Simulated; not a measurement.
# Eu2F2Bi2S4, PBE: a self-consistent calculation at fixed positions

Program: an electronic-structure code (development build), plane waves with its own PAW datasets. The cell is a known structure type with other elements put in, then strained and with its atoms displaced. It was generated, and needn't be a real material.

## Input

Lengths are in Å, energies in eV and positions fractional. Keys for the starting density, mixing and convergence are left out.

```yaml
crystal:
  lattice:
    - [4.017226, -0.027162, -0.010752]
    - [-0.027162, 4.077455, -0.01426]
    - [-0.036413, -0.048293, 13.58013]
  atoms:
    - { symbol: Eu, position: [0.270228, 0.270787, 0.112128] }
    - { symbol: Eu, position: [0.752582, 0.779078, 0.904016] }
    - { symbol: F, position: [0.76653, 0.224724, 0.991797] }
    - { symbol: F, position: [0.267216, 0.760292, 0.994598] }
    - { symbol: Bi, position: [0.222278, 0.254083, 0.624826] }
    - { symbol: Bi, position: [0.779508, 0.765799, 0.371414] }
    - { symbol: S, position: [0.279287, 0.250533, 0.378551] }
    - { symbol: S, position: [0.763723, 0.708572, 0.621191] }
    - { symbol: S, position: [0.25727, 0.204154, 0.810278] }
    - { symbol: S, position: [0.690623, 0.728544, 0.191878] }
kpoints:
  mp_grid: { grid: [5, 5, 2], shift: [0.0, 0.5, 0.5] }
magnetization:
  spin_polarized: false
scf:
  occupations: { method: fermi_dirac }
  lower_state_search: "off"
hamiltonian:
  pseudopotentials: { kind: paw }
  xc: pbe
basis:
  ecutwfc: 420
```

## Result

- Free energy: -47549.1124 eV per cell, -4754.9112 eV per atom (its zero depends on the PAW datasets)
- Energy extrapolated to zero smearing: -47548.2334 eV per cell
- Valence electrons: 102
- k-points at the start of the run: 25
- Spin: not polarised

Electrons near each atom are the smooth valence density's integral over a sphere (radii in Å: Eu 1.40, F 0.96, Bi 1.40, S 1.32). The spheres may overlap, only waves up to 11 Å⁻¹ are summed, and the values aren't ionic charges.

| Atom | Electrons |
|---|---|
| Eu 1 | 14.70 |
| Eu 2 | 14.77 |
| F 3 | 6.74 |
| F 4 | 6.73 |
| Bi 5 | 12.71 |
| Bi 6 | 12.73 |
| S 7 | 5.24 |
| S 8 | 5.26 |
| S 9 | 5.36 |
| S 10 | 5.43 |

Long-wave Fourier components of the smooth valence density, as the integral over the cell of the density times exp(-iG·r), in electrons:

| h k l | d, Å | Re | Im |
|---|---|---|---|
| 0 0 1 | 13.580 | 15.4 | -0.98 |
| 0 0 2 | 6.790 | 13.2 | 0.52 |
| 0 0 3 | 4.527 | 16.5 | 3.78 |
| 0 1 0 | 4.077 | 2.32 | -0.08 |
| 1 0 0 | 4.017 | 0.25 | -0.17 |
| 0 1 -1 | 3.913 | 0.48 | -1.25 |
| 0 1 1 | 3.897 | 4.28 | 3.21 |
| 1 0 -1 | 3.858 | -4.95 | -2.02 |
| 1 0 1 | 3.846 | -2.52 | 3.57 |
| 0 1 -2 | 3.506 | 29.0 | -4.71 |
| 0 1 2 | 3.484 | -26.2 | 7.92 |
| 1 0 -2 | 3.466 | 28.5 | 0.35 |
| 1 0 2 | 3.449 | -26.9 | 3.31 |
| 0 0 4 | 3.395 | -30.2 | 4.81 |

This state isn't known to be the ground state. Spin polarisation was switched off, and a magnetic state may lie much lower.
